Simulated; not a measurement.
# I6Ga2, a composed functional: a self-consistent calculation at fixed positions

Program: an electronic-structure code (development build), plane waves with its own PAW datasets. The cell is a known structure type with other elements put in, then strained and with its atoms displaced. It was generated, and needn't be a real material.

## Input

Lengths are in Å, energies in eV and positions fractional. Keys for the starting density, mixing and convergence are left out.

```yaml
crystal:
  lattice:
    - [-0.232011, 7.93916, 0.044139]
    - [7.009173, -4.171773, -0.111736]
    - [-2.177433, 3.995699, -6.362529]
  atoms:
    - { symbol: I, position: [0.733649, 0.031087, 0.04035] }
    - { symbol: I, position: [0.283272, 0.035898, 0.002788] }
    - { symbol: I, position: [0.326946, 0.162875, 0.538032] }
    - { symbol: I, position: [0.71479, 0.8074, 0.413867] }
    - { symbol: I, position: [0.154662, 0.518057, 0.185669] }
    - { symbol: I, position: [0.845309, 0.467448, 0.790342] }
    - { symbol: Ga, position: [0.356125, 0.934464, 0.213757] }
    - { symbol: Ga, position: [0.653393, 0.085941, 0.789917] }
kpoints:
  mp_grid: { grid: [3, 3, 3], shift: [0.0, 0.0, 0.5] }
magnetization:
  spin_polarized: false
scf:
  occupations: { method: fermi_dirac, width: 0.1088 }
  lower_state_search: "off"
hamiltonian:
  pseudopotentials: { kind: paw }
  xc: { exchange: pbe, correlation: lda }
basis:
  ecutwfc: 420
```

## Result

- Free energy: -53080.1813 eV per cell, -6635.0227 eV per atom (its zero depends on the PAW datasets)
- Energy extrapolated to zero smearing: -53080.1809 eV per cell
- Valence electrons: 128
- k-points at the start of the run: 14
- Spin: not polarised

Electrons near each atom are the smooth valence density's integral over a sphere (radii in Å: I 1.40, Ga 1.40). The spheres may overlap, only waves up to 11 Å⁻¹ are summed, and the values aren't ionic charges.

| Atom | Electrons |
|---|---|
| I 1 | 15.22 |
| I 2 | 15.22 |
| I 3 | 15.24 |
| I 4 | 15.08 |
| I 5 | 15.07 |
| I 6 | 15.09 |
| Ga 7 | 12.37 |
| Ga 8 | 12.05 |

Long-wave Fourier components of the smooth valence density, as its integral over the cell times exp(-iG·r), in electrons:

| h k l | d, Å | Re | Im |
|---|---|---|---|
| 0 1 0 | 6.579 | 33.2 | -7.63 |
| 1 -1 1 | 6.545 | -12.7 | 0.89 |
| 0 0 1 | 6.411 | 16.9 | -7.52 |
| 1 0 0 | 6.299 | -11.8 | 2.00 |
| 1 -1 0 | 5.780 | -24.9 | -4.85 |
| 1 0 1 | 5.539 | -19.8 | 0.18 |
| 0 1 -1 | 5.467 | -12.0 | -0.22 |
| 1 -2 1 | 4.072 | -37.4 | 3.80 |
| 0 1 1 | 4.035 | 30.8 | -10.3 |
| 2 -1 1 | 3.964 | 44.7 | -3.65 |
| 1 -1 2 | 3.910 | 38.0 | 2.39 |
| 1 0 -1 | 3.879 | 28.9 | -2.34 |
| 1 1 0 | 3.873 | -41.8 | 1.88 |
| 1 -2 0 | 3.516 | 17.0 | -11.6 |

This state isn't known to be the ground state.
